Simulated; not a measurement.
# Pd, r2SCAN: a self-consistent calculation at fixed positions

Program: an electronic-structure code (development build), plane waves with its own PAW datasets. The system is an isolated atom, molecule or cluster in a periodic box.

## Input

Lengths are in Å, energies in eV and positions fractional. Keys for the starting density, mixing and convergence are left out.

```yaml
crystal:
  lattice:
    - [8.568531, 0.0, 0.0]
    - [0.0, 9.791093, 0.0]
    - [0.0, 0.0, 11.997787]
  atoms:
    - { symbol: Pd, position: [0.321224, 0.859071, 0.18885] }
kpoints:
  mp_grid: { grid: [1, 1, 1], shift: [0.0, 0.0, 0.0] }
magnetization:
  spin_polarized: false
scf:
  occupations: { method: gaussian, width: 0.0281 }
  lower_state_search: "off"
hamiltonian:
  pseudopotentials: { kind: paw }
  xc: r2scan
basis:
  ecutwfc: 500
```

## Result

- Free energy: -6981.6515 eV per cell, -6981.6515 eV per atom (its zero depends on the PAW datasets)
- Energy extrapolated to zero smearing: -6981.6515 eV per cell
- Valence electrons: 18
- k-points at the start of the run: 1
- Spin: not polarised

Electrons near each atom are the smooth valence density's integral over a sphere (radii in Å: Pd 1.40). The spheres may overlap, only waves up to 11 Å⁻¹ are summed, and the values aren't ionic charges.

| Atom | Electrons |
|---|---|
| Pd 1 | 17.04 |

Long-wave Fourier components of the smooth valence density, as its integral over the cell times exp(-iG·r), in electrons:

| h k l | d, Å | Re | Im |
|---|---|---|---|
| 0 0 1 | 11.998 | 6.55 | -16.2 |
| 0 1 0 | 9.791 | 10.9 | 13.3 |
| 1 0 0 | 8.569 | -7.36 | -15.3 |
| 0 1 1 | 7.586 | 16.0 | -4.97 |
| 0 1 -1 | 7.586 | -8.05 | 14.7 |
| 1 0 1 | 6.973 | -16.5 | 1.05 |
| 1 0 -1 | 6.973 | 11.1 | -12.2 |
| 1 1 0 | 6.448 | 6.92 | -14.8 |
| 1 -1 0 | 6.448 | -15.9 | -3.84 |
| 0 0 2 | 5.999 | -11.6 | -11.2 |
| 1 1 1 | 5.680 | -10.8 | -11.6 |
| 1 1 -1 | 5.680 | 15.8 | 0.85 |
| 1 -1 1 | 5.680 | -9.25 | 12.9 |
| 1 -1 -1 | 5.680 | -2.32 | -15.7 |

This state isn't known to be the ground state.
